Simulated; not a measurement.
# SnF3, PBE: a self-consistent calculation at fixed positions

Program: an electronic-structure code (development build), plane waves with its own PAW datasets. The cell is a crystal's, with a point defect. It was generated, and needn't be a real material.

## Input

Lengths are in Å, energies in eV and positions fractional. Keys for the starting density, mixing and convergence are left out.

```yaml
crystal:
  lattice:
    - [0.013398, 4.012291, -0.002479]
    - [4.001577, 0.013398, -0.008288]
    - [2.015602, 2.015271, -3.944011]
  atoms:
    - { symbol: Sn, position: [0.025481, 0.96757, 0.970136] }
    - { symbol: F, position: [0.203212, 0.230698, 0.529522] }
    - { symbol: F, position: [0.829681, 0.753853, 0.479987] }
    - { symbol: F, position: [0.00418, 0.474375, 0.028908] }
kpoints:
  mp_grid: { grid: [5, 5, 5], shift: [0.0, 0.0, 0.0] }
magnetization:
  spin_polarized: false
scf:
  occupations: { method: fermi_dirac, width: 0.0647 }
  lower_state_search: "off"
hamiltonian:
  pseudopotentials: { kind: paw }
  xc: pbe
basis:
  ecutwfc: 420
```

## Result

- Free energy: -8447.1703 eV per cell, -2111.7926 eV per atom (its zero depends on the PAW datasets)
- Energy extrapolated to zero smearing: -8447.1597 eV per cell
- Valence electrons: 35
- k-points at the start of the run: 63
- Spin: not polarised

Electrons near each atom are the smooth valence density's integral over a sphere (radii in Å: Sn 1.40, F 0.96). The spheres may overlap, only waves up to 11 Å⁻¹ are summed, and the values aren't ionic charges.

| Atom | Electrons |
|---|---|
| Sn 1 | 12.99 |
| F 2 | 6.81 |
| F 3 | 6.67 |
| F 4 | 6.79 |

Long-wave Fourier components of the smooth valence density, as its integral over the cell times exp(-iG·r), in electrons:

| h k l | d, Å | Re | Im |
|---|---|---|---|
| 0 0 1 | 3.939 | 3.23 | 1.02 |
| 1 0 1 | 3.577 | 12.1 | -0.63 |
| 0 1 1 | 3.574 | 3.48 | 3.54 |
| 1 0 0 | 3.573 | 19.5 | -2.05 |
| 0 1 0 | 3.562 | 3.90 | 0.95 |
| 1 1 1 | 2.843 | 12.3 | 1.17 |
| 1 -1 0 | 2.824 | 11.9 | -3.28 |
| 1 1 2 | 2.309 | -7.67 | 4.65 |
| 1 1 0 | 2.301 | -6.30 | 0.10 |
| 1 -1 -1 | 2.297 | -7.16 | -2.32 |
| 1 -1 1 | 2.293 | -6.92 | 2.16 |
| 0 1 2 | 2.200 | -1.43 | 4.16 |
| 1 0 2 | 2.198 | 10.6 | -0.52 |
| 1 0 -1 | 2.196 | 5.35 | -1.02 |

This state isn't known to be the ground state.
